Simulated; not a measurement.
# O7Hg2NSe2, PBE: a self-consistent calculation at fixed positions

Program: an electronic-structure code (development build), plane waves with its own PAW datasets. The cell is a crystal's, with a point defect. It was generated, and needn't be a real material.

## Input

Lengths are in Å, energies in eV and positions fractional. Keys for the starting density, mixing and convergence are left out.

```yaml
crystal:
  lattice:
    - [6.959429, -0.02608, -0.01824]
    - [-0.019105, 5.114342, 0.062613]
    - [-0.013519, 0.063352, 5.152628]
  atoms:
    - { symbol: O, position: [0.995296, 0.643953, 0.439126] }
    - { symbol: O, position: [0.488481, 0.306728, 0.903992] }
    - { symbol: Hg, position: [0.010405, 0.854073, 0.010199] }
    - { symbol: Hg, position: [0.492632, 0.145679, 0.497139] }
    - { symbol: "N", position: [0.008888, 0.299859, 0.803625] }
    - { symbol: O, position: [0.49806, 0.678237, 0.295184] }
    - { symbol: Se, position: [0.006477, 0.3388, 0.481042] }
    - { symbol: Se, position: [0.500015, 0.652103, 0.990379] }
    - { symbol: O, position: [0.685813, 0.820239, 0.831777] }
    - { symbol: O, position: [0.801962, 0.177882, 0.336723] }
    - { symbol: O, position: [0.297957, 0.807214, 0.830742] }
    - { symbol: O, position: [0.196798, 0.190322, 0.335904] }
kpoints:
  mp_grid: { grid: [3, 4, 4], shift: [0.0, 0.0, 0.0] }
magnetization:
  spin_polarized: true
scf:
  occupations: { method: fermi_dirac }
hamiltonian:
  pseudopotentials: { kind: paw }
  xc: pbe
total_charge: 1
basis:
  ecutwfc: 420
```

## Result

- Free energy: -42910.0729 eV per cell, -3575.8394 eV per atom (its zero depends on the PAW datasets)
- Energy extrapolated to zero smearing: -42910.0144 eV per cell
- Valence electrons: 118
- k-points at the start of the run: 26
- Spin: collinear
- Total spin moment of the cell: about 1.9 μB

Electrons near each atom are the smooth valence density's integral over a sphere (radii in Å: O 0.95, Hg 1.40, N 1.02, Se 1.40). The spheres may overlap, only waves up to 11 Å⁻¹ are summed, and the values aren't ionic charges. The spin moments are the program's own, from other spheres that don't overlap.

| Atom | Electrons | Spin moment, μB |
|---|---|---|
| O 1 | 5.79 | 0.08 |
| O 2 | 5.49 | 0.10 |
| Hg 3 | 18.23 | 0.06 |
| Hg 4 | 18.27 | 0.01 |
| N 5 | 4.69 | 0.74 |
| O 6 | 5.77 | 0.00 |
| Se 7 | 17.63 | -0.01 |
| Se 8 | 17.06 | 0.00 |
| O 9 | 5.57 | 0.07 |
| O 10 | 5.52 | 0.16 |
| O 11 | 5.55 | 0.10 |
| O 12 | 5.64 | 0.09 |

Long-wave Fourier components of the smooth valence density, as its integral over the cell times exp(-iG·r), in electrons:

| h k l | d, Å | Re | Im |
|---|---|---|---|
| 1 0 0 | 6.959 | -1.37 | -3.33 |
| 0 0 1 | 5.151 | -0.95 | -2.06 |
| 0 1 0 | 5.113 | 5.05 | -0.37 |
| 1 0 -1 | 4.151 | -4.39 | 4.58 |
| 1 -1 0 | 4.135 | 0.79 | 2.38 |
| 1 0 1 | 4.130 | -3.49 | -5.35 |
| 1 1 0 | 4.106 | -0.51 | -2.35 |
| 0 1 1 | 3.674 | -4.25 | 41.8 |
| 0 1 -1 | 3.585 | 5.95 | 39.9 |
| 2 0 0 | 3.480 | 53.3 | -1.60 |
| 1 -1 -1 | 3.261 | 27.2 | 1.78 |
| 1 1 1 | 3.237 | 29.8 | -2.14 |
| 1 -1 1 | 3.189 | 29.5 | -3.17 |
| 1 1 -1 | 3.185 | 32.7 | 2.67 |

This state isn't known to be the ground state.
